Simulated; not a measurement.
# Cr2F4, PBE +U: a self-consistent calculation at fixed positions

Program: an electronic-structure code (development build), plane waves with its own PAW datasets. The cell is a known structure type with other elements put in, at an estimated volume. It was generated, and needn't be a real material.

## Input

Lengths are in Å, energies in eV and positions fractional. Keys for the starting density, mixing and convergence are left out.

```yaml
crystal:
  lattice:
    - [4.87885473, 0.0, 0.0]
    - [0.0, 4.87885473, 0.0]
    - [0.0, 0.0, 3.20712334]
  atoms:
    - { symbol: Cr, position: [0.0, 0.0, 0.0], spin: 4.0 }
    - { symbol: Cr, position: [0.5, 0.5, 0.5], spin: 4.0 }
    - { symbol: F, position: [0.304, 0.304, 0.0] }
    - { symbol: F, position: [0.696, 0.696, 0.0] }
    - { symbol: F, position: [0.804, 0.196, 0.5] }
    - { symbol: F, position: [0.196, 0.804, 0.5] }
kpoints:
  mp_grid: { grid: [4, 4, 6], shift: [0.5, 0.5, 0.0] }
magnetization:
  spin_polarized: true
scf:
  occupations: { method: fermi_dirac, width: 0.0392 }
hamiltonian:
  pseudopotentials: { kind: paw }
  xc: pbe
  hubbard:
    projectors: all-electron-ortho-atomic
    sites: [{ species: Cr, l: d, u_eff: 3.0 }]
basis:
  ecutwfc: 420
```

## Result

- Free energy: -9988.7763 eV per cell, -1664.7960 eV per atom (its zero depends on the PAW datasets)
- Energy extrapolated to zero smearing: -9988.7763 eV per cell
- Valence electrons: 56
- k-points at the start of the run: 12
- Spin: collinear
- Total spin moment of the cell: about 8.0 μB

Electrons near each atom are the smooth valence density's integral over a sphere (radii in Å: Cr 1.40, F 0.96). The spheres may overlap, only waves up to 11 Å⁻¹ are summed, and the values aren't ionic charges. The spin moments are the program's own, from other spheres that don't overlap.

| Atom | Electrons | Spin moment, μB |
|---|---|---|
| Cr 1 | 13.19 | 3.25 |
| Cr 2 | 13.19 | 3.25 |
| F 3 | 6.75 | 0.04 |
| F 4 | 6.75 | 0.04 |
| F 5 | 6.75 | 0.04 |
| F 6 | 6.75 | 0.04 |

Long-wave Fourier components of the smooth valence density, as the integral over the cell of the density times exp(-iG·r), in electrons:

| h k l | d, Å | Re | Im |
|---|---|---|---|
| 1 1 0 | 3.450 | 22.7 | 0.00 |
| 1 -1 0 | 3.450 | 22.7 | 0.00 |
| 0 1 1 | 2.680 | 10.5 | 0.00 |
| 0 1 -1 | 2.680 | 10.5 | 0.00 |
| 1 0 1 | 2.680 | 10.5 | 0.00 |
| 1 0 -1 | 2.680 | 10.5 | 0.00 |
| 0 2 0 | 2.439 | 1.34 | 0.00 |
| 2 0 0 | 2.439 | 1.34 | 0.00 |
| 1 1 1 | 2.349 | -16.5 | 0.00 |
| 1 1 -1 | 2.349 | -16.5 | 0.00 |
| 1 -1 1 | 2.349 | 16.5 | 0.00 |
| 1 -1 -1 | 2.349 | 16.5 | 0.00 |
| 1 2 0 | 2.182 | 10.5 | 0.00 |
| 1 -2 0 | 2.182 | -10.5 | 0.00 |

This state isn't known to be the ground state.
